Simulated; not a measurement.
# YGe2Al2, PBE: a self-consistent calculation at fixed positions

Program: an electronic-structure code (development build), plane waves with its own PAW datasets. The cell is a slab in vacuum. It was generated, and needn't be a real material.

## Input

Lengths are in Å, energies in eV and positions fractional. Keys for the starting density, mixing and convergence are left out.

```yaml
crystal:
  lattice:
    - [6.943441, 0.0, 0.0]
    - [-0.0489, -4.022838, 0.0]
    - [0.0, 0.0, 12.956308]
  atoms:
    - { symbol: "Y", position: [0.00307, 0.751434, 0.136517] }
    - { symbol: Ge, position: [0.247595, 0.274585, 0.241046] }
    - { symbol: Ge, position: [0.748622, 0.25032, 0.051113] }
    - { symbol: Al, position: [0.637389, 0.21637, 0.229654] }
    - { symbol: Al, position: [0.340558, 0.267574, 0.04567] }
kpoints:
  mp_grid: { grid: [3, 5, 1], shift: [0.5, 0.0, 0.0] }
magnetization:
  spin_polarized: false
scf:
  occupations: { method: fermi_dirac }
  lower_state_search: "off"
hamiltonian:
  pseudopotentials: { kind: paw }
  xc: pbe
basis:
  ecutwfc: 420
```

## Result

- Free energy: -13510.8564 eV per cell, -2702.1713 eV per atom (its zero depends on the PAW datasets)
- Energy extrapolated to zero smearing: -13510.7736 eV per cell
- Valence electrons: 45
- k-points at the start of the run: 8
- Spin: not polarised

Electrons near each atom are the smooth valence density's integral over a sphere (radii in Å: Y 1.40, Ge 1.40, Al 1.40). The spheres may overlap, only waves up to 11 Å⁻¹ are summed, and the values aren't ionic charges.

| Atom | Electrons |
|---|---|
| Y 1 | 8.81 |
| Ge 2 | 12.76 |
| Ge 3 | 12.84 |
| Al 4 | 1.82 |
| Al 5 | 1.75 |

Long-wave Fourier components of the smooth valence density, as its integral over the cell times exp(-iG·r), in electrons:

| h k l | d, Å | Re | Im |
|---|---|---|---|
| 0 0 1 | 12.956 | 23.5 | -29.3 |
| 1 0 0 | 6.943 | 6.68 | -0.38 |
| 0 0 2 | 6.478 | -4.02 | -19.7 |
| 1 0 1 | 6.120 | -3.33 | 4.61 |
| 1 0 -1 | 6.120 | 12.2 | 15.0 |
| 1 0 2 | 4.737 | 4.16 | 12.3 |
| 1 0 -2 | 4.737 | -6.35 | 26.1 |
| 0 0 3 | 4.319 | -1.46 | -2.00 |
| 0 1 0 | 4.023 | -1.57 | -17.5 |
| 0 1 1 | 3.842 | -10.7 | -6.34 |
| 0 1 -1 | 3.842 | 10.4 | -9.27 |
| 1 0 3 | 3.667 | 12.7 | 3.91 |
| 1 0 -3 | 3.667 | -23.7 | 10.7 |
| 1 -1 0 | 3.499 | -0.23 | -4.98 |

This state isn't known to be the ground state.
